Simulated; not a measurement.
# Sc2Al2O2Ge2C, r2SCAN: a self-consistent calculation at fixed positions

Program: an electronic-structure code (development build), plane waves with its own PAW datasets. The cell is a crystal's, with a point defect. It was generated, and needn't be a real material.

## Input

Lengths are in Å, energies in eV and positions fractional. Keys for the starting density, mixing and convergence are left out.

```yaml
crystal:
  lattice:
    - [1.690952, 3.030394, 0.018224]
    - [-1.751409, 3.065299, 0.035863]
    - [-0.034167, -1.935735, 10.524978]
  atoms:
    - { symbol: Sc, position: [0.022547, 0.022944, 0.996017] }
    - { symbol: Sc, position: [0.49818, 0.465273, 0.5079] }
    - { symbol: Al, position: [0.715082, 0.750321, 0.215478] }
    - { symbol: Al, position: [0.237105, 0.278672, 0.792057] }
    - { symbol: O, position: [0.237101, 0.202556, 0.599257] }
    - { symbol: O, position: [0.836724, 0.767972, 0.402007] }
    - { symbol: Ge, position: [0.573817, 0.661817, 0.856525] }
    - { symbol: Ge, position: [0.373455, 0.383855, 0.148932] }
    - { symbol: C, position: [0.168414, 0.100329, 0.297485] }
kpoints:
  mp_grid: { grid: [6, 6, 2], shift: [0.0, 0.0, 0.5] }
magnetization:
  spin_polarized: false
scf:
  occupations: { method: fermi_dirac }
  lower_state_search: "off"
hamiltonian:
  pseudopotentials: { kind: paw }
  xc: r2scan
basis:
  ecutwfc: 500
```

## Result

- Free energy: -15352.5170 eV per cell, -1705.8352 eV per atom (its zero depends on the PAW datasets)
- Energy extrapolated to zero smearing: -15352.5006 eV per cell
- Valence electrons: 72
- k-points at the start of the run: 36
- Spin: not polarised

Electrons near each atom are the smooth valence density's integral over a sphere (radii in Å: Sc 1.40, Al 1.40, O 0.95, Ge 1.40, C 1.06). The spheres may overlap, only waves up to 11 Å⁻¹ are summed, and the values aren't ionic charges.

| Atom | Electrons |
|---|---|
| Sc 1 | 10.22 |
| Sc 2 | 9.58 |
| Al 3 | 3.78 |
| Al 4 | 3.22 |
| O 5 | 5.73 |
| O 6 | 5.71 |
| Ge 7 | 14.19 |
| Ge 8 | 13.94 |
| C 9 | 3.55 |

Long-wave Fourier components of the smooth valence density, as its integral over the cell times exp(-iG·r), in electrons:

| h k l | d, Å | Re | Im |
|---|---|---|---|
| 0 0 1 | 10.541 | 7.06 | -3.15 |
| 0 0 2 | 5.271 | 8.91 | 1.91 |
| 0 0 3 | 3.514 | -15.9 | 4.40 |
| 1 1 -1 | 3.028 | -8.70 | -4.48 |
| 0 1 0 | 3.014 | -8.58 | -1.54 |
| 1 1 0 | 3.002 | 4.38 | -1.79 |
| 0 1 -1 | 2.959 | 9.61 | 1.75 |
| 1 0 0 | 2.959 | -11.7 | -6.09 |
| 1 0 -1 | 2.920 | 5.42 | 2.43 |
| 0 1 1 | 2.840 | -4.30 | 2.22 |
| 1 1 -2 | 2.826 | -5.93 | 0.66 |
| 1 0 1 | 2.782 | -4.86 | -4.54 |
| 1 1 1 | 2.764 | 21.7 | -2.95 |
| 0 1 -2 | 2.709 | 22.8 | -3.86 |

This state isn't known to be the ground state.
